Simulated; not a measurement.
# F2Eu2Cl2, a composed functional: a self-consistent calculation at fixed positions

Program: an electronic-structure code (development build), plane waves with its own PAW datasets. The cell is a known structure type with other elements put in, at an estimated volume. It was generated, and needn't be a real material.

## Input

Lengths are in Å, energies in eV and positions fractional. Keys for the starting density, mixing and convergence are left out.

```yaml
crystal:
  lattice:
    - [3.97724921, 0.0, 0.0]
    - [0.0, 3.97724921, 0.0]
    - [0.0, 0.0, 6.71636003]
  atoms:
    - { symbol: F, position: [0.0, 0.0, 0.0] }
    - { symbol: F, position: [0.5, 0.5, 0.0] }
    - { symbol: Eu, position: [0.0, 0.5, 0.17], spin: 7.0 }
    - { symbol: Eu, position: [0.5, 0.0, 0.83], spin: -7.0 }
    - { symbol: Cl, position: [0.0, 0.5, 0.63] }
    - { symbol: Cl, position: [0.5, 0.0, 0.37] }
kpoints:
  mp_grid: { grid: [3, 3, 2], shift: [0, 0, 0] }
magnetization:
  spin_polarized: true
scf:
  occupations: { method: fermi_dirac }
hamiltonian:
  pseudopotentials: { kind: paw }
  xc:
    exchange: hjs_pbesol
    correlation: pbesol
    exx: { coeff: 0.305, omega: 0.19 }
basis:
  ecutwfc: 420
```

## Result

The hybrid ran on the mesh above. Its free energy and density were then corrected to a 5×5×3 mesh, by adding the change that a PBEsol run showed between the two meshes.

- Free energy: -21156.5955 eV per cell, -3526.0992 eV per atom (its zero depends on the PAW datasets)
- Valence electrons: 62
- k-points at the start of the run: 6
- Spin: collinear
- Total spin moment of the cell: about 0.0 μB

Electrons near each atom are the smooth valence density's integral over a sphere (radii in Å: F 0.96, Eu 1.40, Cl 1.28). The spheres may overlap, only waves up to 11 Å⁻¹ are summed, and the values aren't ionic charges. The spin moments are the program's own, from other spheres that don't overlap.

| Atom | Electrons | Spin moment, μB |
|---|---|---|
| F 1 | 6.84 | 0.00 |
| F 2 | 6.84 | 0.00 |
| Eu 3 | 15.00 | 6.69 |
| Eu 4 | 15.00 | -6.69 |
| Cl 5 | 6.27 | 0.01 |
| Cl 6 | 6.27 | -0.01 |

Long-wave Fourier components of the smooth valence density, as its integral over the cell times exp(-iG·r), in electrons:

| h k l | d, Å | Re | Im |
|---|---|---|---|
| 0 0 1 | 6.716 | 19.1 | 0.00 |
| 0 1 1 | 3.422 | 0.00 | 13.0 |
| 0 1 -1 | 3.422 | 0.00 | -13.0 |
| 1 0 1 | 3.422 | 0.00 | -13.0 |
| 1 0 -1 | 3.422 | 0.00 | 13.0 |
| 0 0 2 | 3.358 | -0.51 | 0.00 |
| 1 1 0 | 2.812 | -14.4 | 0.00 |
| 1 -1 0 | 2.812 | -14.4 | 0.00 |
| 1 1 1 | 2.594 | 5.61 | 0.00 |
| 1 1 -1 | 2.594 | 5.61 | 0.00 |
| 1 -1 1 | 2.594 | 5.61 | 0.00 |
| 1 -1 -1 | 2.594 | 5.61 | 0.00 |
| 0 1 2 | 2.566 | 0.00 | 19.8 |
| 0 1 -2 | 2.566 | 0.00 | -19.8 |

This state isn't known to be the ground state.
